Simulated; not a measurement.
# Se4Cu2Al2, PBE with spin-orbit coupling: a self-consistent calculation at fixed positions

Program: an electronic-structure code (development build), plane waves with its own PAW datasets. The cell is strained, with displaced atoms. It was generated, and needn't be a real material.

## Input

Lengths are in Å, energies in eV and positions fractional. Keys for the starting density, mixing and convergence are left out.

```yaml
crystal:
  lattice:
    - [-0.047686, 5.705827, -0.016593]
    - [5.71498, -0.047686, -0.049163]
    - [2.881444, 2.845202, -5.582726]
  atoms:
    - { symbol: Se, position: [0.367309, 0.381586, 0.75278] }
    - { symbol: Se, position: [0.616486, 0.123928, 0.246374] }
    - { symbol: Se, position: [0.873742, 0.867173, 0.752098] }
    - { symbol: Se, position: [0.131137, 0.628616, 0.249691] }
    - { symbol: Cu, position: [0.997321, 0.997491, 0.998014] }
    - { symbol: Cu, position: [0.757124, 0.243708, 0.500773] }
    - { symbol: Al, position: [0.498892, 0.50001, 0.999434] }
    - { symbol: Al, position: [0.247713, 0.74721, 0.495929] }
kpoints:
  mp_grid: { grid: [4, 4, 3], shift: [0.5, 0.0, 0.5] }
magnetization:
  noncollinear: true
  spin_orbit: true
scf:
  occupations: { method: cold, width: 0.0703 }
hamiltonian:
  pseudopotentials: { kind: paw_fr }
  xc: pbe
basis:
  ecutwfc: 420
```

## Result

- Free energy: -36207.9895 eV per cell, -4525.9987 eV per atom (its zero depends on the PAW datasets)
- Energy extrapolated to zero smearing: -36207.9895 eV per cell
- Valence electrons: 108
- k-points at the start of the run: 24
- Spin: spinor wavefunctions, with every site's spin moment under 0.01 μB

Electrons near each atom are the smooth valence density's integral over a sphere (radii in Å: Se 1.40, Cu 1.40, Al 1.40). The spheres may overlap, only waves up to 11 Å⁻¹ are summed, and the values aren't ionic charges.

| Atom | Electrons |
|---|---|
| Se 1 | 15.15 |
| Se 2 | 15.17 |
| Se 3 | 15.17 |
| Se 4 | 15.17 |
| Cu 5 | 18.50 |
| Cu 6 | 18.44 |
| Al 7 | 2.17 |
| Al 8 | 2.19 |

Long-wave Fourier components of the smooth valence density, as the integral over the cell of the density times exp(-iG·r), in electrons:

| h k l | d, Å | Re | Im |
|---|---|---|---|
| 0 0 1 | 5.549 | 0.78 | 0.27 |
| 0 1 1 | 5.116 | 14.6 | 14.6 |
| 1 0 1 | 5.087 | 13.9 | -13.6 |
| 1 0 0 | 5.062 | 15.8 | 14.5 |
| 0 1 0 | 5.045 | 15.6 | -14.1 |
| 1 -1 0 | 4.072 | 0.00 | 1.62 |
| 1 1 1 | 4.004 | -0.07 | 0.72 |
| 1 -1 -1 | 3.295 | 32.5 | -47.5 |
| 1 1 2 | 3.272 | 32.0 | -45.2 |
| 1 -1 1 | 3.270 | 30.6 | 44.8 |
| 1 1 0 | 3.222 | 30.5 | 45.9 |
| 0 1 2 | 3.130 | 15.0 | -15.2 |
| 1 0 2 | 3.113 | 16.0 | 16.3 |
| 1 0 -1 | 3.095 | 14.0 | -15.2 |

This state isn't known to be the ground state.
